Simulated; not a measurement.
# CrMg15S16, r2SCAN +U: a self-consistent calculation at fixed positions

Program: an electronic-structure code (development build), plane waves with its own PAW datasets. The cell is a crystal's, with a point defect. It was generated, and needn't be a real material.

## Input

Lengths are in Å, energies in eV and positions fractional. Keys for the starting density, mixing and convergence are left out.

```yaml
crystal:
  lattice:
    - [-5.18313823, 5.18313823, 5.18313823]
    - [5.18313823, -5.18313823, 5.18313823]
    - [5.18313823, 5.18313823, -5.18313823]
  atoms:
    - { symbol: Cr, position: [0.0, 0.0, 0.0], spin: 4.0 }
    - { symbol: Mg, position: [0.0, 0.25, 0.75] }
    - { symbol: Mg, position: [0.0, 0.5, 0.5] }
    - { symbol: Mg, position: [0.0, 0.75, 0.25] }
    - { symbol: Mg, position: [0.25, 0.0, 0.75] }
    - { symbol: Mg, position: [0.25, 0.25, 0.5] }
    - { symbol: Mg, position: [0.25, 0.5, 0.25] }
    - { symbol: Mg, position: [0.25, 0.75, 0.0] }
    - { symbol: Mg, position: [0.5, 0.0, 0.5] }
    - { symbol: Mg, position: [0.5, 0.25, 0.25] }
    - { symbol: Mg, position: [0.5, 0.5, 0.0] }
    - { symbol: Mg, position: [0.5, 0.75, 0.75] }
    - { symbol: Mg, position: [0.75, 0.0, 0.25] }
    - { symbol: Mg, position: [0.75, 0.25, 0.0] }
    - { symbol: Mg, position: [0.75, 0.5, 0.75] }
    - { symbol: Mg, position: [0.75, 0.75, 0.5] }
    - { symbol: S, position: [0.5, 0.5, 0.5] }
    - { symbol: S, position: [0.5, 0.75, 0.25] }
    - { symbol: S, position: [0.5, 0.0, 0.0] }
    - { symbol: S, position: [0.5, 0.25, 0.75] }
    - { symbol: S, position: [0.75, 0.5, 0.25] }
    - { symbol: S, position: [0.747324476, 0.747324476, 0.0] }
    - { symbol: S, position: [0.747324476, 0.0, 0.747324476] }
    - { symbol: S, position: [0.75, 0.25, 0.5] }
    - { symbol: S, position: [0.0, 0.5, 0.0] }
    - { symbol: S, position: [0.0, 0.747324476, 0.747324476] }
    - { symbol: S, position: [0.0, 0.0, 0.5] }
    - { symbol: S, position: [0.0, 0.252675524, 0.252675524] }
    - { symbol: S, position: [0.25, 0.5, 0.75] }
    - { symbol: S, position: [0.25, 0.75, 0.5] }
    - { symbol: S, position: [0.252675524, 0.0, 0.252675524] }
    - { symbol: S, position: [0.252675524, 0.252675524, 0.0] }
kpoints:
  mp_grid: { grid: [3, 3, 3], shift: [0.0, 0.0, 0.0] }
magnetization:
  spin_polarized: true
scf:
  occupations: { method: fermi_dirac }
hamiltonian:
  pseudopotentials: { kind: paw }
  xc: r2scan
  hubbard:
    projectors: all-electron-ortho-atomic
    sites: [{ species: Cr, l: d, u_eff: 4.31 }]
basis:
  ecutwfc: 500
```

## Result

- Free energy: -46822.1553 eV per cell, -1463.1924 eV per atom (its zero depends on the PAW datasets)
- Energy extrapolated to zero smearing: -46822.1552 eV per cell
- Valence electrons: 260
- k-points at the start of the run: 14 (the crystal's symmetry wasn't imposed)
- Spin: collinear

Electrons near each atom are the smooth valence density's integral over a sphere (radii in Å: Cr 1.40, Mg 1.40, S 1.32). The spheres may overlap, only waves up to 11 Å⁻¹ are summed, and the values aren't ionic charges. The spin moments are the program's own, from other spheres that don't overlap.

| Atom | Electrons | Spin moment, μB |
|---|---|---|
| Cr 1 | 12.82 | 3.63 |
| Mg 2 | 8.95 | 0.00 |
| Mg 3 | 8.97 | 0.00 |
| Mg 4 | 8.95 | 0.00 |
| Mg 5 | 8.95 | 0.00 |
| Mg 6 | 8.95 | 0.00 |
| Mg 7 | 8.95 | 0.00 |
| Mg 8 | 8.95 | 0.00 |
| Mg 9 | 8.97 | 0.00 |
| Mg 10 | 8.95 | 0.00 |
| Mg 11 | 8.96 | -0.01 |
| Mg 12 | 8.95 | 0.00 |
| Mg 13 | 8.95 | 0.00 |
| Mg 14 | 8.95 | 0.00 |
| Mg 15 | 8.95 | 0.00 |
| Mg 16 | 8.95 | 0.00 |
| S 17 | 5.53 | 0.00 |
| S 18 | 5.53 | 0.00 |
| S 19 | 5.53 | 0.00 |
| S 20 | 5.53 | 0.00 |
| S 21 | 5.53 | 0.00 |
| S 22 | 5.52 | -0.03 |
| S 23 | 5.53 | 0.00 |
| S 24 | 5.53 | 0.00 |
| S 25 | 5.53 | 0.00 |
| S 26 | 5.53 | 0.00 |
| S 27 | 5.53 | 0.00 |
| S 28 | 5.53 | 0.00 |
| S 29 | 5.53 | 0.00 |
| S 30 | 5.53 | 0.00 |
| S 31 | 5.53 | 0.00 |
| S 32 | 5.52 | -0.03 |

Eigenvalues of the Hubbard occupation matrices (spin up; spin down):

- Cr 1 3d: 0.27 0.98 0.99 0.99 0.99; 0.03 0.03 0.03 0.10 0.12

Long-wave Fourier components of the smooth valence density, as its integral over the cell times exp(-iG·r), in electrons:

| h k l | d, Å | Re | Im |
|---|---|---|---|
| 1 0 -1 | 7.330 | 3.30 | 0.00 |
| 1 -1 0 | 7.330 | 3.25 | 0.00 |
| 0 0 1 | 7.330 | 3.25 | 0.00 |
| 0 1 0 | 7.330 | 3.30 | 0.00 |
| 0 1 -1 | 7.330 | 3.30 | 0.00 |
| 1 0 0 | 7.330 | 3.30 | 0.00 |
| 1 1 -1 | 5.183 | 3.41 | 0.00 |
| 1 -1 1 | 5.183 | 3.31 | 0.00 |
| 1 -1 -1 | 5.183 | 3.31 | 0.00 |
| 2 -1 -1 | 4.232 | 2.76 | 0.00 |
| 0 1 1 | 4.232 | 2.76 | 0.00 |
| 0 1 -2 | 4.232 | 2.76 | 0.00 |
| 0 2 -1 | 4.232 | 2.80 | 0.00 |
| 1 0 1 | 4.232 | 2.76 | 0.00 |

This state isn't known to be the ground state.
